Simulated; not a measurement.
# Mg4PtSi2, a composed functional: a self-consistent calculation at fixed positions

Program: an electronic-structure code (development build), plane waves with its own PAW datasets. The cell is a crystal's, with a point defect. It was generated, and needn't be a real material.

## Input

Lengths are in Å, energies in eV and positions fractional. Keys for the starting density, mixing and convergence are left out.

```yaml
crystal:
  lattice:
    - [2.184758, 3.816985, 0.010637]
    - [-2.191217, 3.820714, 0.002573]
    - [0.016192, 0.015314, 8.772882]
  atoms:
    - { symbol: Mg, position: [0.289636, 0.380926, 0.558668] }
    - { symbol: Mg, position: [0.655064, 0.693521, 0.063115] }
    - { symbol: Mg, position: [0.335697, 0.315304, 0.942731] }
    - { symbol: Mg, position: [0.680556, 0.697592, 0.433975] }
    - { symbol: Pt, position: [0.688405, 0.694899, 0.744558] }
    - { symbol: Si, position: [0.029163, 0.016549, 0.235669] }
    - { symbol: Si, position: [0.030894, 0.991896, 0.726356] }
kpoints:
  mp_grid: { grid: [5, 5, 2], shift: [0.0, 0.5, 0.5] }
magnetization:
  spin_polarized: false
scf:
  occupations: { method: gaussian, width: 0.2577 }
  lower_state_search: "off"
hamiltonian:
  pseudopotentials: { kind: paw }
  xc: { exchange: slater, correlation: lyp }
basis:
  ecutwfc: 420
```

## Result

- Free energy: -20890.2827 eV per cell, -2984.3261 eV per atom (its zero depends on the PAW datasets)
- Energy extrapolated to zero smearing: -20890.2227 eV per cell
- Valence electrons: 66
- k-points at the start of the run: 25
- Spin: not polarised

Electrons near each atom are the smooth valence density's integral over a sphere (radii in Å: Mg 1.40, Pt 1.40, Si 1.40). The spheres may overlap, only waves up to 11 Å⁻¹ are summed, and the values aren't ionic charges.

| Atom | Electrons |
|---|---|
| Mg 1 | 9.01 |
| Mg 2 | 9.02 |
| Mg 3 | 8.92 |
| Mg 4 | 8.98 |
| Pt 5 | 17.06 |
| Si 6 | 2.86 |
| Si 7 | 3.27 |

Long-wave Fourier components of the smooth valence density, as its integral over the cell times exp(-iG·r), in electrons:

| h k l | d, Å | Re | Im |
|---|---|---|---|
| 0 0 1 | 8.773 | -0.67 | 16.1 |
| 0 0 2 | 4.386 | 5.11 | -1.92 |
| 1 1 0 | 3.819 | -24.7 | -8.09 |
| 0 1 0 | 3.800 | -14.9 | 14.4 |
| 1 0 0 | 3.794 | -15.0 | 10.6 |
| 1 1 1 | 3.506 | -0.57 | -9.20 |
| 1 1 -1 | 3.497 | 1.40 | 7.06 |
| 1 0 1 | 3.489 | -4.17 | -3.85 |
| 0 1 -1 | 3.489 | 4.18 | 3.11 |
| 0 1 1 | 3.485 | 0.30 | -7.32 |
| 1 0 -1 | 3.476 | -1.52 | 3.64 |
| 0 0 3 | 2.924 | 1.77 | -11.0 |
| 1 1 2 | 2.885 | -6.33 | 7.62 |
| 1 0 2 | 2.877 | -6.92 | -11.1 |

This state isn't known to be the ground state.
